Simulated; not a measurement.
# Be4Cu4, PBE: a self-consistent calculation at fixed positions

Program: an electronic-structure code (development build), plane waves with its own PAW datasets. The cell is strained, with displaced atoms. It was generated, and needn't be a real material.

## Input

Lengths are in Å, energies in eV and positions fractional. Keys for the starting density, mixing and convergence are left out.

```yaml
crystal:
  lattice:
    - [5.47771, 2.781553, 0.19218]
    - [0.010782, 5.541541, 0.089147]
    - [0.073803, 0.044573, 2.728339]
  atoms:
    - { symbol: Be, position: [0.002063, 0.003914, 0.951117] }
    - { symbol: Be, position: [0.01558, 0.496014, 0.069224] }
    - { symbol: Be, position: [0.493111, 0.272393, 0.051931] }
    - { symbol: Be, position: [0.513152, 0.747624, 0.995192] }
    - { symbol: Cu, position: [0.269614, 0.098361, 0.544104] }
    - { symbol: Cu, position: [0.260316, 0.61144, 0.526839] }
    - { symbol: Cu, position: [0.758411, 0.411144, 0.539988] }
    - { symbol: Cu, position: [0.751331, 0.880343, 0.500224] }
kpoints:
  mp_grid: { grid: [4, 4, 7], shift: [0.0, 0.5, 0.5] }
magnetization:
  spin_polarized: false
scf:
  occupations: { method: fermi_dirac }
  lower_state_search: "off"
hamiltonian:
  pseudopotentials: { kind: paw }
  xc: pbe
basis:
  ecutwfc: 420
```

## Result

- Free energy: -26871.9181 eV per cell, -3358.9898 eV per atom (its zero depends on the PAW datasets)
- Energy extrapolated to zero smearing: -26871.8796 eV per cell
- Valence electrons: 84
- k-points at the start of the run: 56
- Spin: not polarised

Electrons near each atom are the smooth valence density's integral over a sphere (radii in Å: Be 1.31, Cu 1.40). The spheres may overlap, only waves up to 11 Å⁻¹ are summed, and the values aren't ionic charges.

| Atom | Electrons |
|---|---|
| Be 1 | 2.01 |
| Be 2 | 2.11 |
| Be 3 | 2.07 |
| Be 4 | 2.22 |
| Cu 5 | 18.87 |
| Cu 6 | 18.89 |
| Cu 7 | 18.90 |
| Cu 8 | 18.86 |

Long-wave Fourier components of the smooth valence density, as the integral over the cell of the density times exp(-iG·r), in electrons:

| h k l | d, Å | Re | Im |
|---|---|---|---|
| 1 0 0 | 5.466 | -2.21 | 0.04 |
| 1 1 0 | 4.946 | -2.96 | -2.62 |
| 0 1 0 | 4.936 | -1.36 | 3.68 |
| 2 1 0 | 3.048 | 2.77 | -3.03 |
| 1 -1 0 | 3.041 | 0.15 | -2.39 |
| 1 2 0 | 2.770 | -52.0 | 3.23 |
| 2 0 0 | 2.733 | -53.3 | 6.77 |
| 0 0 1 | 2.724 | -52.7 | 9.44 |
| 1 0 1 | 2.493 | 4.06 | -0.77 |
| 2 2 0 | 2.473 | -9.84 | 2.04 |
| 0 2 0 | 2.468 | 13.2 | -0.36 |
| 1 1 1 | 2.442 | 6.32 | 2.29 |
| 0 1 1 | 2.390 | 2.98 | -4.43 |
| 1 0 -1 | 2.387 | -0.89 | -0.03 |

This state isn't known to be the ground state.
